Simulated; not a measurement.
# Cl12Hf2Fe2, r2SCAN: a self-consistent calculation at fixed positions

Program: an electronic-structure code (development build), plane waves with its own PAW datasets. The cell is strained, with displaced atoms. It was generated, and needn't be a real material.

## Input

Lengths are in Å, energies in eV and positions fractional. Keys for the starting density, mixing and convergence are left out.

```yaml
crystal:
  lattice:
    - [3.188909, 5.433785, 0.088626]
    - [-2.95166, 5.29681, 0.018871]
    - [0.13096, 0.11652, 11.961362]
  atoms:
    - { symbol: Cl, position: [0.327723, 0.979164, 0.633213] }
    - { symbol: Cl, position: [0.702816, 0.354089, 0.634649] }
    - { symbol: Cl, position: [0.001012, 0.644953, 0.648087] }
    - { symbol: Cl, position: [0.693384, 0.975654, 0.866905] }
    - { symbol: Cl, position: [0.003878, 0.346276, 0.886334] }
    - { symbol: Cl, position: [0.309942, 0.689063, 0.880952] }
    - { symbol: Cl, position: [0.671041, 0.040009, 0.370975] }
    - { symbol: Cl, position: [0.29962, 0.684482, 0.350636] }
    - { symbol: Cl, position: [0.022268, 0.280672, 0.361912] }
    - { symbol: Cl, position: [0.291059, 0.065661, 0.129641] }
    - { symbol: Cl, position: [0.04463, 0.666081, 0.124249] }
    - { symbol: Cl, position: [0.679513, 0.324251, 0.126186] }
    - { symbol: Hf, position: [0.718572, 0.631422, 0.759304] }
    - { symbol: Hf, position: [0.321225, 0.327113, 0.240962] }
    - { symbol: Fe, position: [0.998419, 0.021001, 0.74039] }
    - { symbol: Fe, position: [0.007372, 0.999837, 0.234899] }
kpoints:
  mp_grid: { grid: [4, 4, 2], shift: [0.5, 0.5, 0.0] }
magnetization:
  spin_polarized: false
scf:
  occupations: { method: fermi_dirac }
  lower_state_search: "off"
hamiltonian:
  pseudopotentials: { kind: paw }
  xc: r2scan
basis:
  ecutwfc: 500
```

## Result

- Free energy: -53462.6887 eV per cell, -3341.4180 eV per atom (its zero depends on the PAW datasets)
- Energy extrapolated to zero smearing: -53462.6811 eV per cell
- Valence electrons: 168
- k-points at the start of the run: 16
- Spin: not polarised

Electrons near each atom are the smooth valence density's integral over a sphere (radii in Å: Cl 1.28, Hf 1.40, Fe 1.40). The spheres may overlap, only waves up to 11 Å⁻¹ are summed, and the values aren't ionic charges.

| Atom | Electrons |
|---|---|
| Cl 1 | 6.24 |
| Cl 2 | 6.35 |
| Cl 3 | 6.35 |
| Cl 4 | 6.28 |
| Cl 5 | 6.26 |
| Cl 6 | 6.18 |
| Cl 7 | 6.22 |
| Cl 8 | 6.29 |
| Cl 9 | 6.28 |
| Cl 10 | 6.46 |
| Cl 11 | 6.32 |
| Cl 12 | 6.24 |
| Hf 13 | 24.15 |
| Hf 14 | 24.11 |
| Fe 15 | 15.28 |
| Fe 16 | 15.58 |

Long-wave Fourier components of the smooth valence density, as its integral over the cell times exp(-iG·r), in electrons:

| h k l | d, Å | Re | Im |
|---|---|---|---|
| 0 0 1 | 11.957 | 6.10 | -0.42 |
| 0 0 2 | 5.979 | -79.5 | -4.33 |
| 1 0 0 | 5.429 | 19.8 | -1.62 |
| 1 1 0 | 5.361 | 4.41 | -3.24 |
| 0 1 0 | 5.226 | 3.46 | -7.05 |
| 1 0 1 | 4.998 | -43.7 | 3.85 |
| 1 1 1 | 4.927 | 36.0 | -0.91 |
| 1 0 -1 | 4.891 | 45.4 | -6.71 |
| 1 1 -1 | 4.857 | -39.4 | 5.23 |
| 0 1 -1 | 4.805 | 34.9 | 6.88 |
| 0 1 1 | 4.773 | -39.9 | -5.80 |
| 1 0 2 | 4.078 | -18.3 | -4.04 |
| 1 1 2 | 4.029 | -1.40 | -1.62 |
| 0 0 3 | 3.986 | -3.63 | 0.61 |

This state isn't known to be the ground state.
